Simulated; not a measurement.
# CsHgF3, r2SCAN: a self-consistent calculation at fixed positions

Program: an electronic-structure code (development build), plane waves with its own PAW datasets. The cell is a slab in vacuum. It was generated, and needn't be a real material.

## Input

Lengths are in Å, energies in eV and positions fractional. Keys for the starting density, mixing and convergence are left out.

```yaml
crystal:
  lattice:
    - [4.379504, 0.0, 0.0]
    - [0.310641, -6.35568, 0.0]
    - [0.0, 0.0, 18.82512337]
  atoms:
    - { symbol: Cs, position: [0.944989, 0.364268, 0.53854027] }
    - { symbol: Hg, position: [0.486725, 0.881828, 0.53921734] }
    - { symbol: F, position: [0.511261, 0.616608, 0.45649451] }
    - { symbol: F, position: [0.511123, 0.135577, 0.45152427] }
    - { symbol: F, position: [0.964371, 0.852816, 0.54847574] }
kpoints:
  mp_grid: { grid: [4, 3, 1], shift: [0.0, 0.5, 0.0] }
magnetization:
  spin_polarized: false
scf:
  occupations: { method: gaussian, width: 0.1006 }
  lower_state_search: "off"
hamiltonian:
  pseudopotentials: { kind: paw }
  xc: r2scan
efield:
  axis: 3
  dipole_correction: true
basis:
  ecutwfc: 500
```

## Result

- Free energy: -21942.1441 eV per cell, -4388.4288 eV per atom (its zero depends on the PAW datasets)
- Energy extrapolated to zero smearing: -21942.1441 eV per cell
- Valence electrons: 50
- k-points at the start of the run: 7
- Spin: not polarised

Electrons near each atom are the smooth valence density's integral over a sphere (radii in Å: Cs 1.40, Hg 1.40, F 0.96). The spheres may overlap, only waves up to 11 Å⁻¹ are summed, and the values aren't ionic charges.

| Atom | Electrons |
|---|---|
| Cs 1 | 6.67 |
| Hg 2 | 18.40 |
| F 3 | 6.61 |
| F 4 | 6.60 |
| F 5 | 6.68 |

Long-wave Fourier components of the smooth valence density, as its integral over the cell times exp(-iG·r), in electrons:

| h k l | d, Å | Re | Im |
|---|---|---|---|
| 0 0 1 | 18.825 | -47.6 | 4.74 |
| 0 0 2 | 9.413 | 40.8 | -8.69 |
| 0 1 0 | 6.356 | 12.0 | 11.7 |
| 0 0 3 | 6.275 | -30.8 | 11.3 |
| 0 1 1 | 6.022 | -15.1 | -7.91 |
| 0 1 -1 | 6.022 | -7.90 | -14.6 |
| 0 1 2 | 5.267 | 16.7 | 3.61 |
| 0 1 -2 | 5.267 | 3.16 | 16.3 |
| 0 0 4 | 4.706 | 19.3 | -12.3 |
| 0 1 3 | 4.465 | -16.8 | 0.76 |
| 0 1 -3 | 4.465 | 1.62 | -16.6 |
| 1 0 0 | 4.374 | -17.3 | 2.73 |
| 1 0 1 | 4.261 | 16.3 | 0.31 |
| 1 0 -1 | 4.261 | 16.9 | -5.45 |

This state isn't known to be the ground state.
